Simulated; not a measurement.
# BAs, RPBE: a self-consistent calculation at fixed positions

Program: an electronic-structure code (development build), plane waves with its own PAW datasets. The cell is a slab in vacuum. It was generated, and needn't be a real material.

## Input

Lengths are in Å, energies in eV and positions fractional. Keys for the starting density, mixing and convergence are left out.

```yaml
crystal:
  lattice:
    - [3.47783, 0.0, 0.0]
    - [1.75725, 2.992764, 0.0]
    - [0.0, 0.0, 17.75775624]
  atoms:
    - { symbol: B, position: [0.132047, 0.106902, 0.47866408] }
    - { symbol: As, position: [0.505352, 0.439191, 0.52133592] }
kpoints:
  mp_grid: { grid: [6, 6, 1], shift: [0.0, 0.0, 0.0] }
magnetization:
  spin_polarized: false
scf:
  occupations: { method: fermi_dirac }
  lower_state_search: "off"
hamiltonian:
  pseudopotentials: { kind: paw }
  xc: rpbe
efield:
  axis: 3
  dipole_correction: true
basis:
  ecutwfc: 420
```

## Result

- Free energy: -5017.5864 eV per cell, -2508.7932 eV per atom (its zero depends on the PAW datasets)
- Energy extrapolated to zero smearing: -5017.5795 eV per cell
- Valence electrons: 18
- k-points at the start of the run: 20
- Spin: not polarised

Electrons near each atom are the smooth valence density's integral over a sphere (radii in Å: B 1.15, As 1.40). The spheres may overlap, only waves up to 11 Å⁻¹ are summed, and the values aren't ionic charges.

| Atom | Electrons |
|---|---|
| B 1 | 2.58 |
| As 2 | 14.17 |

Long-wave Fourier components of the smooth valence density, as its integral over the cell times exp(-iG·r), in electrons:

| h k l | d, Å | Re | Im |
|---|---|---|---|
| 0 0 1 | 17.758 | -17.6 | 1.58 |
| 0 0 2 | 8.879 | 16.3 | -3.03 |
| 0 0 3 | 5.919 | -14.5 | 4.25 |
| 0 0 4 | 4.439 | 12.3 | -5.18 |
| 0 0 5 | 3.552 | -10.0 | 5.82 |
| 1 1 0 | 3.015 | 9.57 | 2.16 |
| 1 0 0 | 2.999 | -9.19 | -0.60 |
| 0 1 0 | 2.993 | -8.32 | -4.54 |
| 1 1 1 | 2.973 | -9.99 | -0.89 |
| 1 1 -1 | 2.973 | -8.80 | -3.38 |
| 0 0 6 | 2.960 | 7.88 | -6.20 |
| 1 0 1 | 2.957 | 8.89 | -0.84 |
| 1 0 -1 | 2.957 | 9.16 | 2.00 |
| 0 1 1 | 2.951 | 8.59 | 3.11 |

This state isn't known to be the ground state.
